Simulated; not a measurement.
# Pd2, PBE: a self-consistent calculation at fixed positions

Program: an electronic-structure code (development build), plane waves with its own PAW datasets. The system is an isolated atom, molecule or cluster in a periodic box.

## Input

Lengths are in Å, energies in eV and positions fractional. Keys for the starting density, mixing and convergence are left out.

```yaml
crystal:
  lattice:
    - [8.327678, 0.0, 0.0]
    - [0.0, 8.263404, 0.0]
    - [0.0, 0.0, 8.118151]
  atoms:
    - { symbol: Pd, position: [0.084742, 0.241936, 0.043355] }
    - { symbol: Pd, position: [0.794959, 0.413656, 0.905839] }
kpoints:
  mp_grid: { grid: [1, 1, 1], shift: [0.0, 0.0, 0.0] }
magnetization:
  spin_polarized: false
scf:
  occupations: { method: fermi_dirac }
  lower_state_search: "off"
hamiltonian:
  pseudopotentials: { kind: paw }
  xc: pbe
basis:
  ecutwfc: 420
```

## Result

- Free energy: -13939.2403 eV per cell, -6969.6202 eV per atom (its zero depends on the PAW datasets)
- Energy extrapolated to zero smearing: -13939.0737 eV per cell
- Valence electrons: 36
- k-points at the start of the run: 1
- Spin: not polarised

Electrons near each atom are the smooth valence density's integral over a sphere (radii in Å: Pd 1.40). The spheres may overlap, only waves up to 11 Å⁻¹ are summed, and the values aren't ionic charges.

| Atom | Electrons |
|---|---|
| Pd 1 | 16.90 |
| Pd 2 | 16.90 |

Long-wave Fourier components of the smooth valence density, as its integral over the cell times exp(-iG·r), in electrons:

| h k l | d, Å | Re | Im |
|---|---|---|---|
| 1 0 0 | 8.328 | 19.4 | 7.68 |
| 0 1 0 | 8.263 | -13.6 | -25.6 |
| 0 0 1 | 8.118 | 30.2 | 4.87 |
| 1 1 0 | 5.866 | -3.28 | -29.5 |
| 1 -1 0 | 5.866 | -3.05 | 2.59 |
| 1 0 1 | 5.813 | 6.30 | 3.75 |
| 1 0 -1 | 5.813 | 27.5 | 6.11 |
| 0 1 1 | 5.791 | -10.2 | -29.9 |
| 0 1 -1 | 5.791 | -10.9 | -14.3 |
| 1 1 1 | 4.755 | 1.02 | -20.8 |
| 1 1 -1 | 4.755 | -7.99 | -28.8 |
| 1 -1 1 | 4.755 | 7.69 | -4.66 |
| 1 -1 -1 | 4.755 | -10.3 | 12.0 |
| 2 0 0 | 4.164 | -5.02 | -4.73 |

This state isn't known to be the ground state.
